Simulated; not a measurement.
# TiGaCo2, r2SCAN: a self-consistent calculation at fixed positions

Program: an electronic-structure code (development build), plane waves with its own PAW datasets. The cell matches entry 1524094 of the Crystallography Open Database, at 0.979 times its volume per atom.

## Input

Lengths are in Å, energies in eV and positions fractional. Keys for the starting density, mixing and convergence are left out.

```yaml
crystal:
  lattice:
    - [0.0, 2.901782, 2.901782]
    - [2.901782, 0.0, 2.901782]
    - [2.901782, 2.901782, 0.0]
  atoms:
    - { symbol: Ti, position: [0.5, 0.5, 0.5] }
    - { symbol: Ga, position: [0.0, 0.0, 0.0] }
    - { symbol: Co, position: [0.25, 0.25, 0.25] }
    - { symbol: Co, position: [0.75, 0.75, 0.75] }
kpoints:
  mp_grid: { grid: [5, 5, 5], shift: [0.0, 0.0, 0.0] }
magnetization:
  spin_polarized: false
scf:
  occupations: { method: fermi_dirac }
  lower_state_search: "off"
hamiltonian:
  pseudopotentials: { kind: paw }
  xc: r2scan
basis:
  ecutwfc: 500
```

## Result

- Free energy: -16559.4724 eV per cell, -4139.8681 eV per atom (its zero depends on the PAW datasets)
- Energy extrapolated to zero smearing: -16559.4101 eV per cell
- Valence electrons: 59
- k-points at the start of the run: 10
- Spin: not polarised

Electrons near each atom are the smooth valence density's integral over a sphere (radii in Å: Ti 1.40, Ga 1.40, Co 1.39). The spheres may overlap, only waves up to 11 Å⁻¹ are summed, and the values aren't ionic charges.

| Atom | Electrons |
|---|---|
| Ti 1 | 11.13 |
| Ga 2 | 12.46 |
| Co 3 | 16.90 |
| Co 4 | 16.90 |

Long-wave Fourier components of the smooth valence density, as its integral over the cell times exp(-iG·r), in electrons:

| h k l | d, Å | Re | Im |
|---|---|---|---|
| 0 0 1 | 3.351 | 1.74 | 0.00 |
| 0 1 0 | 3.351 | 1.74 | 0.00 |
| 1 0 0 | 3.351 | 1.74 | 0.00 |
| 1 1 1 | 3.351 | 1.74 | 0.00 |
| 0 1 1 | 2.902 | -8.84 | 0.00 |
| 1 0 1 | 2.902 | -8.84 | 0.00 |
| 1 1 0 | 2.902 | -8.84 | 0.00 |
| 0 1 -1 | 2.052 | 31.5 | 0.00 |
| 1 0 -1 | 2.052 | 31.5 | 0.00 |
| 1 1 2 | 2.052 | 31.5 | 0.00 |
| 1 2 1 | 2.052 | 31.5 | 0.00 |
| 1 -1 0 | 2.052 | 31.5 | 0.00 |
| 2 1 1 | 2.052 | 31.5 | 0.00 |
| 0 1 2 | 1.750 | 2.26 | 0.00 |

This state isn't known to be the ground state.
